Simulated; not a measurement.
# CeB2, HSE06: a self-consistent calculation at fixed positions

Program: an electronic-structure code (development build), plane waves with its own PAW datasets. The cell is a known structure type with other elements put in, then strained and with its atoms displaced. It was generated, and needn't be a real material.

## Input

Lengths are in Å, energies in eV and positions fractional. Keys for the starting density, mixing and convergence are left out.

```yaml
crystal:
  lattice:
    - [1.747382, 3.026414, 0.006691]
    - [-1.783485, 3.047258, 0.00801]
    - [-0.001474, 0.009485, 3.84081]
  atoms:
    - { symbol: Ce, position: [0.985975, 0.000379, 0.001058] }
    - { symbol: B, position: [0.341279, 0.329819, 0.50469] }
    - { symbol: B, position: [0.663423, 0.671669, 0.508636] }
kpoints:
  mp_grid: { grid: [4, 4, 3], shift: [0, 0, 0] }
magnetization:
  spin_polarized: false
scf:
  occupations: { method: fermi_dirac }
hamiltonian:
  pseudopotentials: { kind: paw }
  xc: hse06
basis:
  ecutwfc: 420
```

## Result

The hybrid ran on the mesh above. Its free energy and density were then corrected to a 6×6×5 mesh, by adding the change that a PBE run showed between the two meshes.

- Free energy: -6891.7059 eV per cell, -2297.2353 eV per atom (its zero depends on the PAW datasets)
- Valence electrons: 18
- k-points at the start of the run: 26
- Spin: not polarised

Electrons near each atom are the smooth valence density's integral over a sphere (radii in Å: Ce 1.40, B 1.15). The spheres may overlap, only waves up to 11 Å⁻¹ are summed, and the values aren't ionic charges.

| Atom | Electrons |
|---|---|
| Ce 1 | 9.36 |
| B 2 | 2.74 |
| B 3 | 2.74 |

Long-wave Fourier components of the smooth valence density, as its integral over the cell times exp(-iG·r), in electrons:

| h k l | d, Å | Re | Im |
|---|---|---|---|
| 0 0 1 | 3.841 | 2.70 | 0.12 |
| 0 1 0 | 3.068 | 3.18 | 0.00 |
| 1 0 0 | 3.037 | 2.95 | 0.43 |
| 1 1 0 | 3.037 | 3.05 | 0.42 |
| 0 1 1 | 2.401 | 3.45 | -0.06 |
| 0 1 -1 | 2.394 | 3.46 | 0.05 |
| 1 1 1 | 2.388 | 3.46 | 0.14 |
| 1 0 1 | 2.384 | 3.46 | 0.15 |
| 1 0 -1 | 2.380 | 3.48 | 0.27 |
| 1 1 -1 | 2.376 | 3.36 | 0.25 |
| 0 0 2 | 1.920 | 1.65 | -0.06 |
| 1 -1 0 | 1.765 | 0.96 | 0.04 |
| 1 2 0 | 1.765 | 0.95 | 0.03 |
| 2 1 0 | 1.747 | 0.86 | 0.06 |

This state isn't known to be the ground state.
